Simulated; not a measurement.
# RhHf, PBE: a self-consistent calculation at fixed positions

Program: an electronic-structure code (development build), plane waves with its own PAW datasets. The cell is a known structure type with other elements put in, at an estimated volume. It was generated, and needn't be a real material.

## Input

Lengths are in Å, energies in eV and positions fractional. Keys for the starting density, mixing and convergence are left out.

```yaml
crystal:
  lattice:
    - [3.165386, 0.0, 0.0]
    - [0.0, 3.165386, 0.0]
    - [0.0, 0.0, 3.165386]
  atoms:
    - { symbol: Rh, position: [0.5, 0.5, 0.5] }
    - { symbol: Hf, position: [0.0, 0.0, 0.0] }
kpoints:
  mp_grid: { grid: [6, 6, 6], shift: [0.0, 0.0, 0.0] }
magnetization:
  spin_polarized: false
scf:
  occupations: { method: tetrahedron }
  lower_state_search: "off"
hamiltonian:
  pseudopotentials: { kind: paw }
  xc: pbe
basis:
  ecutwfc: 420
```

## Result

- Free energy: -22125.6932 eV per cell, -11062.8466 eV per atom (its zero depends on the PAW datasets)
- Valence electrons: 43
- k-points at the start of the run: 20
- Spin: not polarised

Electrons near each atom are the smooth valence density's integral over a sphere (radii in Å: Rh 1.40, Hf 1.40). The spheres may overlap, only waves up to 11 Å⁻¹ are summed, and the values aren't ionic charges.

| Atom | Electrons |
|---|---|
| Rh 1 | 16.61 |
| Hf 2 | 24.26 |

Long-wave Fourier components of the smooth valence density, as its integral over the cell times exp(-iG·r), in electrons:

| h k l | d, Å | Re | Im |
|---|---|---|---|
| 0 0 1 | 3.165 | 6.78 | 0.00 |
| 0 1 0 | 3.165 | 6.78 | 0.00 |
| 1 0 0 | 3.165 | 6.78 | 0.00 |
| 0 1 1 | 2.238 | 21.5 | 0.00 |
| 0 1 -1 | 2.238 | 21.5 | 0.00 |
| 1 0 1 | 2.238 | 21.5 | 0.00 |
| 1 0 -1 | 2.238 | 21.5 | 0.00 |
| 1 1 0 | 2.238 | 21.5 | 0.00 |
| 1 -1 0 | 2.238 | 21.5 | 0.00 |
| 1 1 1 | 1.827 | 5.19 | 0.00 |
| 1 1 -1 | 1.827 | 5.19 | 0.00 |
| 1 -1 1 | 1.827 | 5.19 | 0.00 |
| 1 -1 -1 | 1.827 | 5.19 | 0.00 |
| 0 0 2 | 1.583 | 12.9 | 0.00 |

This state isn't known to be the ground state.
